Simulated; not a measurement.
# Li, revPBE: a self-consistent calculation at fixed positions

Program: an electronic-structure code (development build), plane waves with its own PAW datasets. The cell is a known structure type with other elements put in, at an estimated volume. It was generated, and needn't be a real material.

## Input

Lengths are in Å, energies in eV and positions fractional. Keys for the starting density, mixing and convergence are left out.

```yaml
crystal:
  lattice:
    - [0.0, 1.835512, 1.835512]
    - [1.835512, 0.0, 1.835512]
    - [1.835512, 1.835512, 0.0]
  atoms:
    - { symbol: Li, position: [0.0, 0.0, 0.0] }
kpoints:
  mp_grid: { grid: [8, 8, 8], shift: [0.0, 0.0, 0.0] }
magnetization:
  spin_polarized: false
scf:
  occupations: { method: fermi_dirac }
  lower_state_search: "off"
hamiltonian:
  pseudopotentials: { kind: paw }
  xc: revpbe
basis:
  ecutwfc: 420
```

## Result

- Free energy: -204.9505 eV per cell, -204.9505 eV per atom (its zero depends on the PAW datasets)
- Energy extrapolated to zero smearing: -204.9416 eV per cell
- Valence electrons: 3
- k-points at the start of the run: 29
- Spin: not polarised

Electrons near each atom are the smooth valence density's integral over a sphere (radii in Å: Li 1.40). The spheres may overlap, only waves up to 11 Å⁻¹ are summed, and the values aren't ionic charges.

| Atom | Electrons |
|---|---|
| Li 1 | 2.88 |

Long-wave Fourier components of the smooth valence density, as its integral over the cell times exp(-iG·r), in electrons:

| h k l | d, Å | Re | Im |
|---|---|---|---|
| 0 0 1 | 2.119 | 1.52 | 0.00 |
| 0 1 0 | 2.119 | 1.52 | 0.00 |
| 1 0 0 | 2.119 | 1.52 | 0.00 |
| 1 1 1 | 2.119 | 1.52 | 0.00 |
| 0 1 1 | 1.835 | 1.43 | 0.00 |
| 1 0 1 | 1.835 | 1.43 | 0.00 |
| 1 1 0 | 1.835 | 1.43 | 0.00 |
| 0 1 -1 | 1.298 | 1.07 | 0.00 |
| 1 0 -1 | 1.298 | 1.07 | 0.00 |
| 1 1 2 | 1.298 | 1.07 | 0.00 |
| 1 2 1 | 1.298 | 1.07 | 0.00 |
| 1 -1 0 | 1.298 | 1.07 | 0.00 |
| 2 1 1 | 1.298 | 1.07 | 0.00 |
| 0 1 2 | 1.107 | 0.85 | 0.00 |

This state isn't known to be the ground state.
